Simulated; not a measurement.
# ZrCs2I6, a composed functional: a self-consistent calculation at fixed positions

Program: an electronic-structure code (development build), plane waves with its own PAW datasets. The cell is a known structure type with other elements put in, at an estimated volume. It was generated, and needn't be a real material.

## Input

Lengths are in Å, energies in eV and positions fractional. Keys for the starting density, mixing and convergence are left out.

```yaml
crystal:
  lattice:
    - [0.0, 5.908146, 5.908146]
    - [5.908146, 0.0, 5.908146]
    - [5.908146, 5.908146, 0.0]
  atoms:
    - { symbol: Zr, position: [0.0, 0.0, 0.0] }
    - { symbol: Cs, position: [0.25, 0.25, 0.25] }
    - { symbol: Cs, position: [0.75, 0.75, 0.75] }
    - { symbol: I, position: [0.765, 0.235, 0.235] }
    - { symbol: I, position: [0.235, 0.765, 0.235] }
    - { symbol: I, position: [0.235, 0.765, 0.765] }
    - { symbol: I, position: [0.765, 0.235, 0.765] }
    - { symbol: I, position: [0.235, 0.235, 0.765] }
    - { symbol: I, position: [0.765, 0.765, 0.235] }
kpoints:
  mp_grid: { grid: [3, 3, 3], shift: [0.0, 0.0, 0.0] }
magnetization:
  spin_polarized: false
scf:
  occupations: { method: methfessel_paxton, width: 0.012 }
  lower_state_search: "off"
hamiltonian:
  pseudopotentials: { kind: paw }
  xc: { exchange: pbe, correlation: none }
basis:
  ecutwfc: 420
```

## Result

- Free energy: -59928.9482 eV per cell, -6658.7720 eV per atom (its zero depends on the PAW datasets)
- Energy extrapolated to zero smearing: -59928.9482 eV per cell
- Valence electrons: 132
- k-points at the start of the run: 4
- Spin: not polarised

Electrons near each atom are the smooth valence density's integral over a sphere (radii in Å: Zr 1.40, Cs 1.40, I 1.40). The spheres may overlap, only waves up to 11 Å⁻¹ are summed, and the values aren't ionic charges.

| Atom | Electrons |
|---|---|
| Zr 1 | 9.98 |
| Cs 2 | 6.64 |
| Cs 3 | 6.64 |
| I 4 | 15.15 |
| I 5 | 15.15 |
| I 6 | 15.15 |
| I 7 | 15.15 |
| I 8 | 15.15 |
| I 9 | 15.15 |

Long-wave Fourier components of the smooth valence density, as its integral over the cell times exp(-iG·r), in electrons:

| h k l | d, Å | Re | Im |
|---|---|---|---|
| 0 0 1 | 6.822 | 18.6 | 0.00 |
| 0 1 0 | 6.822 | 18.6 | 0.00 |
| 1 0 0 | 6.822 | 18.6 | 0.00 |
| 1 1 1 | 6.822 | 18.6 | 0.00 |
| 0 1 1 | 5.908 | 26.5 | 0.00 |
| 1 0 1 | 5.908 | 26.5 | 0.00 |
| 1 1 0 | 5.908 | 26.5 | 0.00 |
| 0 1 -1 | 4.178 | -7.08 | 0.00 |
| 1 0 -1 | 4.178 | -7.08 | 0.00 |
| 1 1 2 | 4.178 | -7.08 | 0.00 |
| 1 -1 0 | 4.178 | -7.08 | 0.00 |
| 1 2 1 | 4.178 | -7.08 | 0.00 |
| 2 1 1 | 4.178 | -7.08 | 0.00 |
| 0 1 2 | 3.563 | 4.80 | 0.00 |

This state isn't known to be the ground state.
